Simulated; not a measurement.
# NaBr6YCs2, r2SCAN: a self-consistent calculation at fixed positions

Program: an electronic-structure code (development build), plane waves with its own PAW datasets. The cell is strained, with displaced atoms. It was generated, and needn't be a real material.

## Input

Lengths are in Å, energies in eV and positions fractional. Keys for the starting density, mixing and convergence are left out.

```yaml
crystal:
  lattice:
    - [0.009091, 5.650203, 5.838076]
    - [5.67981, 0.086949, 5.760217]
    - [5.936019, 5.828554, -0.16926]
  atoms:
    - { symbol: Na, position: [0.487377, 0.512282, 0.500998] }
    - { symbol: Br, position: [0.755994, 0.247609, 0.246527] }
    - { symbol: Br, position: [0.266771, 0.763791, 0.232096] }
    - { symbol: Br, position: [0.255574, 0.742715, 0.762835] }
    - { symbol: Br, position: [0.739557, 0.261501, 0.752509] }
    - { symbol: Br, position: [0.248424, 0.230645, 0.76323] }
    - { symbol: Br, position: [0.767893, 0.753324, 0.250318] }
    - { symbol: "Y", position: [0.008094, 0.995922, 0.002452] }
    - { symbol: Cs, position: [0.235708, 0.251024, 0.253727] }
    - { symbol: Cs, position: [0.745879, 0.746911, 0.763379] }
kpoints:
  mp_grid: { grid: [3, 3, 3], shift: [0.0, 0.0, 0.0] }
magnetization:
  spin_polarized: false
scf:
  occupations: { method: fermi_dirac, width: 0.0316 }
  lower_state_search: "off"
hamiltonian:
  pseudopotentials: { kind: paw }
  xc: r2scan
basis:
  ecutwfc: 500
```

## Result

- Free energy: -33498.2005 eV per cell, -3349.8201 eV per atom (its zero depends on the PAW datasets)
- Energy extrapolated to zero smearing: -33498.2005 eV per cell
- Valence electrons: 80
- k-points at the start of the run: 14
- Spin: not polarised

Electrons near each atom are the smooth valence density's integral over a sphere (radii in Å: Na 1.40, Br 1.40, Y 1.40, Cs 1.40). The spheres may overlap, only waves up to 11 Å⁻¹ are summed, and the values aren't ionic charges.

| Atom | Electrons |
|---|---|
| Na 1 | 8.22 |
| Br 2 | 6.11 |
| Br 3 | 6.14 |
| Br 4 | 6.12 |
| Br 5 | 6.11 |
| Br 6 | 6.13 |
| Br 7 | 6.12 |
| Y 8 | 8.66 |
| Cs 9 | 6.66 |
| Cs 10 | 6.66 |

Long-wave Fourier components of the smooth valence density, as its integral over the cell times exp(-iG·r), in electrons:

| h k l | d, Å | Re | Im |
|---|---|---|---|
| 0 0 1 | 6.921 | 3.13 | -0.10 |
| 1 1 1 | 6.662 | 1.22 | -0.36 |
| 1 0 0 | 6.639 | 0.91 | -1.04 |
| 0 1 0 | 6.525 | 1.29 | 0.84 |
| 1 1 0 | 5.879 | 15.0 | -2.21 |
| 0 1 1 | 5.795 | 14.8 | -0.25 |
| 1 0 1 | 5.691 | 14.7 | -2.15 |
| 1 0 -1 | 4.216 | 14.8 | 1.01 |
| 1 1 2 | 4.156 | 14.8 | -1.06 |
| 0 1 -1 | 4.119 | 14.9 | 1.19 |
| 2 1 1 | 4.060 | 14.7 | 1.38 |
| 1 2 1 | 4.044 | 14.6 | -1.70 |
| 1 -1 0 | 3.971 | 14.3 | 0.27 |
| 1 1 -1 | 3.602 | -0.66 | -0.36 |

This state isn't known to be the ground state.
